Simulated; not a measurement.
# Si4Er2Pd4, revPBE: a self-consistent calculation at fixed positions

Program: an electronic-structure code (development build), plane waves with its own PAW datasets. The cell is strained, with displaced atoms. It was generated, and needn't be a real material.

## Input

Lengths are in Å, energies in eV and positions fractional. Keys for the starting density, mixing and convergence are left out.

```yaml
crystal:
  lattice:
    - [-2.135404, 5.889402, 4.995038]
    - [4.156098, 0.01216, -0.062471]
    - [2.159724, 2.008318, -5.040999]
  atoms:
    - { symbol: Si, position: [0.187014, 0.379374, 0.427151] }
    - { symbol: Si, position: [0.690278, 0.382816, 0.923718] }
    - { symbol: Si, position: [0.310595, 0.62171, 0.08169] }
    - { symbol: Si, position: [0.808472, 0.613965, 0.572571] }
    - { symbol: Er, position: [0.004987, 0.012699, 0.002456] }
    - { symbol: Er, position: [0.499567, 0.986996, 0.497593] }
    - { symbol: Pd, position: [0.378614, 0.24042, 0.874463] }
    - { symbol: Pd, position: [0.870344, 0.249707, 0.364729] }
    - { symbol: Pd, position: [0.125818, 0.751695, 0.632982] }
    - { symbol: Pd, position: [0.628254, 0.746333, 0.119945] }
kpoints:
  mp_grid: { grid: [3, 5, 4], shift: [0.0, 0.5, 0.5] }
magnetization:
  spin_polarized: false
scf:
  occupations: { method: fermi_dirac }
  lower_state_search: "off"
hamiltonian:
  pseudopotentials: { kind: paw }
  xc: revpbe
basis:
  ecutwfc: 420
```

## Result

- Free energy: -54662.3416 eV per cell, -5466.2342 eV per atom (its zero depends on the PAW datasets)
- Energy extrapolated to zero smearing: -54661.7426 eV per cell
- Valence electrons: 132
- k-points at the start of the run: 30
- Spin: not polarised

Electrons near each atom are the smooth valence density's integral over a sphere (radii in Å: Si 1.40, Er 1.40, Pd 1.40). The spheres may overlap, only waves up to 11 Å⁻¹ are summed, and the values aren't ionic charges.

| Atom | Electrons |
|---|---|
| Si 1 | 3.82 |
| Si 2 | 3.90 |
| Si 3 | 3.81 |
| Si 4 | 3.80 |
| Er 5 | 20.01 |
| Er 6 | 20.01 |
| Pd 7 | 17.66 |
| Pd 8 | 17.67 |
| Pd 9 | 17.64 |
| Pd 10 | 17.66 |

Long-wave Fourier components of the smooth valence density, as the integral over the cell of the density times exp(-iG·r), in electrons:

| h k l | d, Å | Re | Im |
|---|---|---|---|
| 1 0 0 | 7.316 | -0.42 | 0.14 |
| 0 0 1 | 5.120 | 1.49 | -0.41 |
| 1 0 -1 | 4.996 | -22.8 | 0.54 |
| 1 -1 -1 | 3.878 | 26.3 | -0.57 |
| 0 1 0 | 3.796 | 28.3 | 0.04 |
| 1 0 1 | 3.687 | 29.0 | -0.42 |
| 2 0 0 | 3.658 | 26.7 | -1.02 |
| 0 1 1 | 3.645 | -0.94 | -2.01 |
| 1 -1 0 | 3.594 | -0.64 | 0.57 |
| 2 0 -1 | 3.550 | -0.74 | -1.99 |
| 2 -1 -1 | 3.243 | -0.34 | 4.10 |
| 1 1 0 | 3.182 | 0.08 | -3.29 |
| 1 1 1 | 2.870 | -13.1 | -1.56 |
| 2 -1 0 | 2.854 | -12.9 | 0.47 |

This state isn't known to be the ground state. Spin polarisation was switched off, and a magnetic state may lie much lower.
